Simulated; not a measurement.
# Rh4Se8, a composed functional: a self-consistent calculation at fixed positions

Program: an electronic-structure code (development build), plane waves with its own PAW datasets. The cell matches entry 1538722 of the Crystallography Open Database, at 1.032 times its volume per atom.

## Input

Lengths are in Å, energies in eV and positions fractional. Keys for the starting density, mixing and convergence are left out.

```yaml
crystal:
  lattice:
    - [6.04500943, 0.0, 0.0]
    - [0.0, 6.04500943, 0.0]
    - [0.0, 0.0, 6.04500943]
  atoms:
    - { symbol: Rh, position: [0.0, 0.0, 0.0] }
    - { symbol: Rh, position: [0.5, 0.0, 0.5] }
    - { symbol: Rh, position: [0.5, 0.5, 0.0] }
    - { symbol: Rh, position: [0.0, 0.5, 0.5] }
    - { symbol: Se, position: [0.3827, 0.3827, 0.3827] }
    - { symbol: Se, position: [0.1173, 0.6173, 0.8827] }
    - { symbol: Se, position: [0.8827, 0.1173, 0.6173] }
    - { symbol: Se, position: [0.6173, 0.8827, 0.1173] }
    - { symbol: Se, position: [0.6173, 0.6173, 0.6173] }
    - { symbol: Se, position: [0.8827, 0.3827, 0.1173] }
    - { symbol: Se, position: [0.1173, 0.8827, 0.3827] }
    - { symbol: Se, position: [0.3827, 0.1173, 0.8827] }
kpoints:
  mp_grid: { grid: [3, 3, 3], shift: [0.0, 0.0, 0.0] }
magnetization:
  spin_polarized: false
scf:
  occupations: { method: fermi_dirac }
  lower_state_search: "off"
hamiltonian:
  pseudopotentials: { kind: paw }
  xc: { exchange: b88, correlation: pbe }
basis:
  ecutwfc: 420
```

## Result

- Free energy: -69526.8058 eV per cell, -5793.9005 eV per atom (its zero depends on the PAW datasets)
- Energy extrapolated to zero smearing: -69526.6865 eV per cell
- Valence electrons: 196
- k-points at the start of the run: 4
- Spin: not polarised

Electrons near each atom are the smooth valence density's integral over a sphere (radii in Å: Rh 1.40, Se 1.40). The spheres may overlap, only waves up to 11 Å⁻¹ are summed, and the values aren't ionic charges.

| Atom | Electrons |
|---|---|
| Rh 1 | 16.43 |
| Rh 2 | 16.43 |
| Rh 3 | 16.43 |
| Rh 4 | 16.43 |
| Se 5 | 15.12 |
| Se 6 | 15.12 |
| Se 7 | 15.12 |
| Se 8 | 15.12 |
| Se 9 | 15.12 |
| Se 10 | 15.12 |
| Se 11 | 15.12 |
| Se 12 | 15.12 |

Long-wave Fourier components of the smooth valence density, as its integral over the cell times exp(-iG·r), in electrons:

| h k l | d, Å | Re | Im |
|---|---|---|---|
| 1 1 1 | 3.490 | 9.61 | 0.00 |
| 1 1 -1 | 3.490 | 9.61 | 0.00 |
| 1 -1 1 | 3.490 | 9.61 | 0.00 |
| 1 -1 -1 | 3.490 | 9.61 | 0.00 |
| 0 0 2 | 3.022 | 51.5 | 0.00 |
| 0 2 0 | 3.022 | 51.5 | 0.00 |
| 2 0 0 | 3.022 | 51.5 | 0.00 |
| 0 2 1 | 2.703 | 53.9 | 0.00 |
| 0 2 -1 | 2.703 | -53.9 | 0.00 |
| 1 0 2 | 2.703 | 53.9 | 0.00 |
| 1 0 -2 | 2.703 | -53.9 | 0.00 |
| 2 1 0 | 2.703 | 53.9 | 0.00 |
| 2 -1 0 | 2.703 | -53.9 | 0.00 |
| 1 1 2 | 2.468 | -37.3 | 0.00 |

This state isn't known to be the ground state.
